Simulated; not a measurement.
# Te2Ni2Lu7, r2SCAN: a self-consistent calculation at fixed positions

Program: an electronic-structure code (development build), plane waves with its own PAW datasets. The cell is a slab in vacuum. It was generated, and needn't be a real material.

## Input

Lengths are in Å, energies in eV and positions fractional. Keys for the starting density, mixing and convergence are left out.

```yaml
crystal:
  lattice:
    - [9.333257, 0.0, 0.0]
    - [3.836266, -8.57976, 0.0]
    - [0.0, 0.0, 13.033036]
  atoms:
    - { symbol: Te, position: [0.291758, 0.720088, 0.122845] }
    - { symbol: Ni, position: [0.277478, 0.19157, 0.036522] }
    - { symbol: Ni, position: [0.797822, 0.754143, 0.057758] }
    - { symbol: Te, position: [0.693327, 0.34288, 0.095769] }
    - { symbol: Lu, position: [0.939639, 0.747862, 0.225136] }
    - { symbol: Lu, position: [0.25484, 0.046506, 0.234286] }
    - { symbol: Lu, position: [0.99994, 0.030495, 0.037683] }
    - { symbol: Lu, position: [0.60431, 0.704431, 0.185437] }
    - { symbol: Lu, position: [0.357793, 0.365842, 0.190147] }
    - { symbol: Lu, position: [0.642744, 0.002722, 0.152393] }
    - { symbol: Lu, position: [0.014288, 0.369463, 0.152155] }
kpoints:
  mp_grid: { grid: [2, 2, 1], shift: [0.5, 0.5, 0.0] }
magnetization:
  spin_polarized: false
scf:
  occupations: { method: fermi_dirac }
  lower_state_search: "off"
hamiltonian:
  pseudopotentials: { kind: paw }
  xc: r2scan
basis:
  ecutwfc: 500
```

## Result

- Free energy: -128879.3790 eV per cell, -11716.3072 eV per atom (its zero depends on the PAW datasets)
- Energy extrapolated to zero smearing: -128879.1949 eV per cell
- Valence electrons: 243
- k-points at the start of the run: 2
- Spin: not polarised

Electrons near each atom are the smooth valence density's integral over a sphere (radii in Å: Te 1.40, Ni 1.38, Lu 1.40). The spheres may overlap, only waves up to 11 Å⁻¹ are summed, and the values aren't ionic charges.

| Atom | Electrons |
|---|---|
| Te 1 | 14.16 |
| Ni 2 | 17.24 |
| Ni 3 | 17.53 |
| Te 4 | 14.12 |
| Lu 5 | 22.83 |
| Lu 6 | 22.72 |
| Lu 7 | 22.60 |
| Lu 8 | 22.82 |
| Lu 9 | 22.68 |
| Lu 10 | 22.88 |
| Lu 11 | 22.74 |

Long-wave Fourier components of the smooth valence density, as the integral over the cell of the density times exp(-iG·r), in electrons:

| h k l | d, Å | Re | Im |
|---|---|---|---|
| 0 0 1 | 13.033 | 134 | -169 |
| 0 1 0 | 8.580 | 26.1 | 2.95 |
| 1 0 0 | 8.520 | 13.0 | -3.27 |
| 1 1 0 | 7.859 | -42.0 | -3.00 |
| 0 1 1 | 7.166 | 28.6 | -16.2 |
| 0 1 -1 | 7.166 | 7.09 | 0.09 |
| 1 0 1 | 7.132 | 7.77 | 8.60 |
| 1 0 -1 | 7.132 | 18.2 | 5.56 |
| 1 1 1 | 6.730 | -11.9 | 35.7 |
| 1 1 -1 | 6.730 | -13.1 | -41.8 |
| 0 0 2 | 6.516 | -37.7 | -143 |
| 0 1 2 | 5.189 | 13.0 | -20.0 |
| 0 1 -2 | 5.189 | 14.4 | -20.2 |
| 1 0 2 | 5.176 | 30.8 | 16.5 |

This state isn't known to be the ground state. Spin polarisation was switched off, and a magnetic state may lie much lower.
